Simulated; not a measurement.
# Ag2La2Sb4, PBE: a self-consistent calculation at fixed positions

Program: an electronic-structure code (development build), plane waves with its own PAW datasets. The cell is a slab in vacuum. It was generated, and needn't be a real material.

## Input

Lengths are in Å, energies in eV and positions fractional. Keys for the starting density, mixing and convergence are left out.

```yaml
crystal:
  lattice:
    - [10.80706, 0.0, 0.0]
    - [-0.005298, -4.355292, 0.0]
    - [0.0, 0.0, 19.49517353]
  atoms:
    - { symbol: Ag, position: [0.026838, 0.174025, 0.46320207] }
    - { symbol: Ag, position: [0.009682, 0.750833, 0.5538204] }
    - { symbol: La, position: [0.769612, 0.286344, 0.56399465] }
    - { symbol: La, position: [0.224028, 0.759456, 0.43809356] }
    - { symbol: Sb, position: [0.299113, 0.192177, 0.56313764] }
    - { symbol: Sb, position: [0.688742, 0.810049, 0.45183344] }
    - { symbol: Sb, position: [0.482993, 0.281975, 0.43600535] }
    - { symbol: Sb, position: [0.482925, 0.669899, 0.56040487] }
kpoints:
  mp_grid: { grid: [2, 4, 1], shift: [0.0, 0.5, 0.0] }
magnetization:
  spin_polarized: false
scf:
  occupations: { method: fermi_dirac }
  lower_state_search: "off"
hamiltonian:
  pseudopotentials: { kind: paw }
  xc: pbe
efield:
  axis: 3
  dipole_correction: true
basis:
  ecutwfc: 420
```

## Result

- Free energy: -53617.3215 eV per cell, -6702.1652 eV per atom (its zero depends on the PAW datasets)
- Energy extrapolated to zero smearing: -53617.2055 eV per cell
- Valence electrons: 120
- k-points at the start of the run: 4
- Spin: not polarised

Electrons near each atom are the smooth valence density's integral over a sphere (radii in Å: Ag 1.40, La 1.40, Sb 1.40). The spheres may overlap, only waves up to 11 Å⁻¹ are summed, and the values aren't ionic charges.

| Atom | Electrons |
|---|---|
| Ag 1 | 18.08 |
| Ag 2 | 18.02 |
| La 3 | 8.15 |
| La 4 | 8.20 |
| Sb 5 | 13.05 |
| Sb 6 | 13.06 |
| Sb 7 | 13.01 |
| Sb 8 | 13.06 |

Long-wave Fourier components of the smooth valence density, as the integral over the cell of the density times exp(-iG·r), in electrons:

| h k l | d, Å | Re | Im |
|---|---|---|---|
| 0 0 1 | 19.495 | -111 | 3.05 |
| 1 0 0 | 10.807 | 1.22 | -7.55 |
| 0 0 2 | 9.748 | 86.0 | -5.00 |
| 1 0 1 | 9.452 | -0.73 | 8.70 |
| 1 0 -1 | 9.452 | -3.86 | 4.69 |
| 1 0 2 | 7.238 | 1.79 | -7.81 |
| 1 0 -2 | 7.238 | 8.34 | -0.96 |
| 0 0 3 | 6.498 | -52.2 | 5.18 |
| 1 0 3 | 5.569 | -3.37 | 5.16 |
| 1 0 -3 | 5.569 | -13.4 | -2.57 |
| 2 0 0 | 5.404 | 22.8 | -4.25 |
| 2 0 1 | 5.207 | -29.2 | 4.74 |
| 2 0 -1 | 5.207 | -14.5 | 4.24 |
| 0 0 4 | 4.874 | 17.5 | -3.55 |

This state isn't known to be the ground state.
